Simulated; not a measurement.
# GdB2Ru3, r2SCAN: a self-consistent calculation at fixed positions

Program: an electronic-structure code (development build), plane waves with its own PAW datasets. The cell is a slab in vacuum. It was generated, and needn't be a real material.

## Input

Lengths are in Å, energies in eV and positions fractional. Keys for the starting density, mixing and convergence are left out.

```yaml
crystal:
  lattice:
    - [5.364467, 0.0, 0.0]
    - [-2.724131, 4.697022, 0.0]
    - [0.0, 0.0, 18.66446997]
  atoms:
    - { symbol: Gd, position: [0.965533, 0.964418, 0.45541074] }
    - { symbol: B, position: [0.344264, 0.657667, 0.47141762] }
    - { symbol: B, position: [0.712888, 0.353521, 0.46114254] }
    - { symbol: Ru, position: [0.444146, 0.980733, 0.54458927] }
    - { symbol: Ru, position: [0.511388, 0.526904, 0.5398244] }
    - { symbol: Ru, position: [0.00887, 0.524348, 0.53989562] }
  symmetry: { detect: false, time_reversal: true }
kpoints:
  mp_grid: { grid: [4, 4, 1], shift: [0.5, 0.5, 0.0] }
magnetization:
  spin_polarized: true
scf:
  occupations: { method: fermi_dirac }
  lower_state_search: "off"
hamiltonian:
  pseudopotentials: { kind: paw }
  xc: r2scan
efield:
  axis: 3
  dipole_correction: true
  amplitude: -0.119
basis:
  ecutwfc: 500
```

## Result

- Free energy: -27325.2824 eV per cell, -4554.2137 eV per atom (its zero depends on the PAW datasets)
- Energy extrapolated to zero smearing: -27325.1983 eV per cell
- Valence electrons: 72
- k-points at the start of the run: 8
- Spin: collinear
- Total spin moment of the cell: about -4.1 μB

Electrons near each atom are the smooth valence density's integral over a sphere (radii in Å: Gd 1.40, B 1.15, Ru 1.40). The spheres may overlap, only waves up to 11 Å⁻¹ are summed, and the values aren't ionic charges. The spin moments are the program's own, from other spheres that don't overlap.

| Atom | Electrons | Spin moment, μB |
|---|---|---|
| Gd 1 | 15.62 | -7.08 |
| B 2 | 3.20 | 0.07 |
| B 3 | 2.64 | 0.13 |
| Ru 4 | 15.22 | 0.86 |
| Ru 5 | 15.39 | 0.44 |
| Ru 6 | 15.50 | 0.52 |

Long-wave Fourier components of the smooth valence density, as its integral over the cell times exp(-iG·r), in electrons:

| h k l | d, Å | Re | Im |
|---|---|---|---|
| 0 0 1 | 18.665 | -68.4 | 6.15 |
| 0 0 2 | 9.332 | 58.6 | -11.5 |
| 0 0 3 | 6.221 | -44.5 | 15.3 |
| 0 1 0 | 4.697 | -1.78 | 8.85 |
| 1 -1 0 | 4.676 | -0.99 | -2.66 |
| 0 0 4 | 4.666 | 28.7 | -17.3 |
| 1 0 0 | 4.641 | -0.40 | -0.93 |
| 0 1 1 | 4.555 | 1.16 | -14.1 |
| 0 1 -1 | 4.555 | 2.59 | -2.79 |
| 1 -1 1 | 4.536 | 1.62 | -3.98 |
| 1 -1 -1 | 4.536 | 0.23 | 8.97 |
| 1 0 1 | 4.503 | 2.51 | -5.47 |
| 1 0 -1 | 4.503 | -1.76 | 7.30 |
| 0 1 2 | 4.196 | -0.85 | 18.1 |

This state isn't known to be the ground state.
